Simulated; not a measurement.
# Ce2Si2Os2, r2SCAN: a self-consistent calculation at fixed positions

Program: an electronic-structure code (development build), plane waves with its own PAW datasets. The cell is strained, with displaced atoms. It was generated, and needn't be a real material.

## Input

Lengths are in Å, energies in eV and positions fractional. Keys for the starting density, mixing and convergence are left out.

```yaml
crystal:
  lattice:
    - [4.125618, -0.071973, -0.04248]
    - [-0.071973, 4.113559, -0.106353]
    - [-0.070916, -0.177545, 6.893418]
  atoms:
    - { symbol: Ce, position: [0.310423, 0.208978, 0.683549] }
    - { symbol: Ce, position: [0.799191, 0.735987, 0.320682] }
    - { symbol: Si, position: [0.25441, 0.261763, 0.196405] }
    - { symbol: Si, position: [0.697748, 0.747926, 0.820311] }
    - { symbol: Os, position: [0.767781, 0.277026, 0.014014] }
    - { symbol: Os, position: [0.238959, 0.746645, 0.00583] }
kpoints:
  mp_grid: { grid: [5, 5, 3], shift: [0.5, 0.5, 0.5] }
magnetization:
  spin_polarized: true
scf:
  occupations: { method: cold, width: 0.199 }
hamiltonian:
  pseudopotentials: { kind: paw }
  xc: r2scan
basis:
  ecutwfc: 500
```

## Result

- Free energy: -37255.7850 eV per cell, -6209.2975 eV per atom (its zero depends on the PAW datasets)
- Energy extrapolated to zero smearing: -37255.7853 eV per cell
- Valence electrons: 64
- k-points at the start of the run: 38
- Spin: collinear
- Total spin moment of the cell: about 1.7 μB

Electrons near each atom are the smooth valence density's integral over a sphere (radii in Å: Ce 1.40, Si 1.40, Os 1.40). The spheres may overlap, only waves up to 11 Å⁻¹ are summed, and the values aren't ionic charges. The spin moments are the program's own, from other spheres that don't overlap.

| Atom | Electrons | Spin moment, μB |
|---|---|---|
| Ce 1 | 9.48 | 0.72 |
| Ce 2 | 9.51 | 0.64 |
| Si 3 | 4.04 | -0.01 |
| Si 4 | 4.06 | 0.00 |
| Os 5 | 15.27 | -0.04 |
| Os 6 | 15.27 | -0.04 |

Long-wave Fourier components of the smooth valence density, as its integral over the cell times exp(-iG·r), in electrons:

| h k l | d, Å | Re | Im |
|---|---|---|---|
| 0 0 1 | 6.885 | 22.9 | -1.81 |
| 1 0 0 | 4.123 | 0.87 | 0.02 |
| 0 1 0 | 4.107 | -1.28 | 0.38 |
| 0 1 -1 | 3.611 | -9.52 | -2.02 |
| 1 0 -1 | 3.572 | -5.86 | 4.16 |
| 1 0 1 | 3.504 | 9.33 | -4.35 |
| 0 1 1 | 3.449 | 4.31 | 2.22 |
| 0 0 2 | 3.443 | 10.6 | -2.14 |
| 1 -1 0 | 2.963 | -8.28 | -4.89 |
| 1 1 0 | 2.859 | 6.96 | -0.50 |
| 1 -1 1 | 2.744 | -18.3 | 1.31 |
| 0 1 -2 | 2.709 | 5.43 | 1.06 |
| 1 -1 -1 | 2.701 | -18.9 | 0.10 |
| 1 1 -1 | 2.690 | 17.8 | -1.12 |

This state isn't known to be the ground state. An open f shell has many self-consistent states, and a run often ends in a higher one.
